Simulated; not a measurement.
# Sm4InGe4Ni2, PBE: a self-consistent calculation at fixed positions

Program: an electronic-structure code (development build), plane waves with its own PAW datasets. The cell is a known structure type with other elements put in, then strained and with its atoms displaced. It was generated, and needn't be a real material.

## Input

Lengths are in Å, energies in eV and positions fractional. Keys for the starting density, mixing and convergence are left out.

```yaml
crystal:
  lattice:
    - [0.02034, 4.521957, 0.062769]
    - [7.462778, -2.223821, -0.161519]
    - [2.275938, -0.088263, -6.625447]
  atoms:
    - { symbol: Sm, position: [0.407109, 0.778386, 0.394487] }
    - { symbol: Sm, position: [0.575761, 0.133147, 0.623342] }
    - { symbol: Sm, position: [0.27289, 0.650902, 0.925568] }
    - { symbol: Sm, position: [0.606059, 0.301395, 0.043502] }
    - { symbol: In, position: [0.034785, 0.028725, 0.026457] }
    - { symbol: Ge, position: [0.269293, 0.428155, 0.715474] }
    - { symbol: Ge, position: [0.776562, 0.583062, 0.296368] }
    - { symbol: Ge, position: [0.014042, 0.144334, 0.334659] }
    - { symbol: Ge, position: [0.95282, 0.910951, 0.645813] }
    - { symbol: Ni, position: [0.270175, 0.428529, 0.368534] }
    - { symbol: Ni, position: [0.857309, 0.613525, 0.615589] }
kpoints:
  mp_grid: { grid: [4, 3, 3], shift: [0.5, 0.0, 0.0] }
magnetization:
  spin_polarized: false
scf:
  occupations: { method: fermi_dirac }
  lower_state_search: "off"
hamiltonian:
  pseudopotentials: { kind: paw }
  xc: pbe
basis:
  ecutwfc: 420
```

## Result

- Free energy: -67422.2492 eV per cell, -6129.2954 eV per atom (its zero depends on the PAW datasets)
- Energy extrapolated to zero smearing: -67420.8183 eV per cell
- Valence electrons: 169
- k-points at the start of the run: 18
- Spin: not polarised

Electrons near each atom are the smooth valence density's integral over a sphere (radii in Å: Sm 1.40, In 1.40, Ge 1.40, Ni 1.38). The spheres may overlap, only waves up to 11 Å⁻¹ are summed, and the values aren't ionic charges.

| Atom | Electrons |
|---|---|
| Sm 1 | 13.90 |
| Sm 2 | 13.81 |
| Sm 3 | 13.81 |
| Sm 4 | 13.86 |
| In 5 | 11.59 |
| Ge 6 | 13.21 |
| Ge 7 | 13.17 |
| Ge 8 | 13.34 |
| Ge 9 | 13.33 |
| Ni 10 | 17.90 |
| Ni 11 | 17.88 |

Long-wave Fourier components of the smooth valence density, as its integral over the cell times exp(-iG·r), in electrons:

| h k l | d, Å | Re | Im |
|---|---|---|---|
| 0 1 0 | 7.024 | -21.5 | 0.66 |
| 0 0 1 | 6.583 | -28.8 | -0.07 |
| 0 1 1 | 5.916 | -2.39 | -6.22 |
| 1 0 0 | 4.327 | 9.71 | -8.56 |
| 1 -1 0 | 4.280 | 17.2 | 2.82 |
| 0 1 -1 | 4.148 | 15.4 | -13.4 |
| 1 -1 -1 | 3.826 | -17.9 | 2.45 |
| 1 0 1 | 3.751 | -6.80 | -2.24 |
| 0 2 1 | 3.661 | -7.33 | 8.64 |
| 0 2 0 | 3.512 | 11.7 | -17.6 |
| 1 0 -1 | 3.494 | -2.99 | -6.97 |
| 0 1 2 | 3.470 | 8.01 | -15.4 |
| 1 -1 1 | 3.390 | 3.41 | -12.3 |
| 0 0 2 | 3.291 | -1.05 | 0.18 |

This state isn't known to be the ground state.
